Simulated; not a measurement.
# YO6K2Nb, a composed functional: a self-consistent calculation at fixed positions

Program: an electronic-structure code (development build), plane waves with its own PAW datasets. The cell is a known structure type with other elements put in, at an estimated volume. It was generated, and needn't be a real material.

## Input

Lengths are in Å, energies in eV and positions fractional. Keys for the starting density, mixing and convergence are left out.

```yaml
crystal:
  lattice:
    - [0.0, 4.239491, 4.239491]
    - [4.239491, 0.0, 4.239491]
    - [4.239491, 4.239491, 0.0]
  atoms:
    - { symbol: "Y", position: [0.0, 0.0, 0.0] }
    - { symbol: O, position: [0.7335, 0.2665, 0.2665] }
    - { symbol: O, position: [0.2665, 0.7335, 0.2665] }
    - { symbol: O, position: [0.2665, 0.7335, 0.7335] }
    - { symbol: O, position: [0.7335, 0.2665, 0.7335] }
    - { symbol: O, position: [0.2665, 0.2665, 0.7335] }
    - { symbol: O, position: [0.7335, 0.7335, 0.2665] }
    - { symbol: K, position: [0.25, 0.25, 0.25] }
    - { symbol: K, position: [0.75, 0.75, 0.75] }
    - { symbol: Nb, position: [0.5, 0.5, 0.5] }
kpoints:
  mp_grid: { grid: [4, 4, 4], shift: [0.0, 0.0, 0.0] }
magnetization:
  spin_polarized: false
scf:
  occupations: { method: fermi_dirac, width: 0.0666 }
  lower_state_search: "off"
hamiltonian:
  pseudopotentials: { kind: paw }
  xc: { exchange: b88, correlation: lda }
basis:
  ecutwfc: 420
```

## Result

- Free energy: -15112.3417 eV per cell, -1511.2342 eV per atom (its zero depends on the PAW datasets)
- Energy extrapolated to zero smearing: -15112.2762 eV per cell
- Valence electrons: 78
- k-points at the start of the run: 8
- Spin: not polarised

Electrons near each atom are the smooth valence density's integral over a sphere (radii in Å: Y 1.40, O 0.95, K 1.40, Nb 1.40). The spheres may overlap, only waves up to 11 Å⁻¹ are summed, and the values aren't ionic charges.

| Atom | Electrons |
|---|---|
| Y 1 | 9.04 |
| O 2 | 5.67 |
| O 3 | 5.67 |
| O 4 | 5.67 |
| O 5 | 5.67 |
| O 6 | 5.67 |
| O 7 | 5.67 |
| K 8 | 7.86 |
| K 9 | 7.86 |
| Nb 10 | 12.05 |

Long-wave Fourier components of the smooth valence density, as its integral over the cell times exp(-iG·r), in electrons:

| h k l | d, Å | Re | Im |
|---|---|---|---|
| 0 0 1 | 4.895 | -5.17 | 0.00 |
| 0 1 0 | 4.895 | -5.17 | 0.00 |
| 1 0 0 | 4.895 | -5.17 | 0.00 |
| 1 1 1 | 4.895 | -5.17 | 0.00 |
| 0 1 1 | 4.239 | 13.9 | 0.00 |
| 1 0 1 | 4.239 | 13.9 | 0.00 |
| 1 1 0 | 4.239 | 13.9 | 0.00 |
| 0 1 -1 | 2.998 | 13.3 | 0.00 |
| 1 0 -1 | 2.998 | 13.3 | 0.00 |
| 1 1 2 | 2.998 | 13.3 | 0.00 |
| 1 -1 0 | 2.998 | 13.3 | 0.00 |
| 1 2 1 | 2.998 | 13.3 | 0.00 |
| 2 1 1 | 2.998 | 13.3 | 0.00 |
| 0 1 2 | 2.557 | -0.33 | 0.00 |

This state isn't known to be the ground state.
